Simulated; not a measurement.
# Dy2H6Ga6, PBEsol: a self-consistent calculation at fixed positions

Program: an electronic-structure code (development build), plane waves with its own PAW datasets. The cell is a known structure type with other elements put in, at an estimated volume. It was generated, and needn't be a real material.

## Input

Lengths are in Å, energies in eV and positions fractional. Keys for the starting density, mixing and convergence are left out.

```yaml
crystal:
  lattice:
    - [7.053916, 0.0, 0.0]
    - [-3.526958, 6.108875, 0.0]
    - [0.0, 0.0, 4.013977]
  atoms:
    - { symbol: Dy, position: [0.33333, 0.66667, 0.25] }
    - { symbol: Dy, position: [0.66666, 0.33333, 0.75] }
    - { symbol: H, position: [0.29, 0.15, 0.25] }
    - { symbol: H, position: [0.14, 0.29, 0.75] }
    - { symbol: H, position: [0.85, 0.14, 0.25] }
    - { symbol: H, position: [0.71, 0.85, 0.75] }
    - { symbol: H, position: [0.86, 0.71, 0.25] }
    - { symbol: H, position: [0.15, 0.86, 0.75] }
    - { symbol: Ga, position: [0.3947, 0.3109, 0.25] }
    - { symbol: Ga, position: [0.0838, 0.3947, 0.75] }
    - { symbol: Ga, position: [0.6891, 0.0838, 0.25] }
    - { symbol: Ga, position: [0.6053, 0.6891, 0.75] }
    - { symbol: Ga, position: [0.9162, 0.6053, 0.25] }
    - { symbol: Ga, position: [0.3109, 0.9162, 0.75] }
kpoints:
  mp_grid: { grid: [3, 3, 5], shift: [0.0, 0.0, 0.0] }
magnetization:
  spin_polarized: false
scf:
  occupations: { method: fermi_dirac }
  lower_state_search: "off"
hamiltonian:
  pseudopotentials: { kind: paw }
  xc: pbesol
basis:
  ecutwfc: 420
```

## Result

- Free energy: -43498.1467 eV per cell, -3107.0105 eV per atom (its zero depends on the PAW datasets)
- Energy extrapolated to zero smearing: -43497.4520 eV per cell
- Valence electrons: 124
- k-points at the start of the run: 9
- Spin: not polarised

Electrons near each atom are the smooth valence density's integral over a sphere (radii in Å: Dy 1.40, H 0.66, Ga 1.40). The spheres may overlap, only waves up to 11 Å⁻¹ are summed, and the values aren't ionic charges.

| Atom | Electrons |
|---|---|
| Dy 1 | 18.35 |
| Dy 2 | 18.35 |
| H 3 | 1.35 |
| H 4 | 1.35 |
| H 5 | 1.35 |
| H 6 | 1.35 |
| H 7 | 1.35 |
| H 8 | 1.35 |
| Ga 9 | 12.80 |
| Ga 10 | 12.80 |
| Ga 11 | 12.80 |
| Ga 12 | 12.80 |
| Ga 13 | 12.80 |
| Ga 14 | 12.80 |

Long-wave Fourier components of the smooth valence density, as its integral over the cell times exp(-iG·r), in electrons:

| h k l | d, Å | Re | Im |
|---|---|---|---|
| 0 1 0 | 6.109 | -22.7 | 0.00 |
| 1 0 0 | 6.109 | -22.7 | 0.00 |
| 1 -1 0 | 6.109 | -22.7 | 0.00 |
| 1 1 0 | 3.527 | 4.90 | 0.00 |
| 1 -2 0 | 3.527 | 4.90 | 0.00 |
| 2 -1 0 | 3.527 | 4.90 | 0.00 |
| 0 1 1 | 3.355 | 6.95 | 0.00 |
| 0 1 -1 | 3.355 | -6.95 | 0.00 |
| 1 0 1 | 3.355 | -6.95 | 0.00 |
| 1 0 -1 | 3.355 | 6.95 | 0.00 |
| 1 -1 1 | 3.355 | 6.95 | 0.00 |
| 1 -1 -1 | 3.355 | -6.95 | 0.00 |
| 0 2 0 | 3.054 | -14.3 | 0.00 |
| 2 0 0 | 3.054 | -14.3 | 0.00 |

This state isn't known to be the ground state.
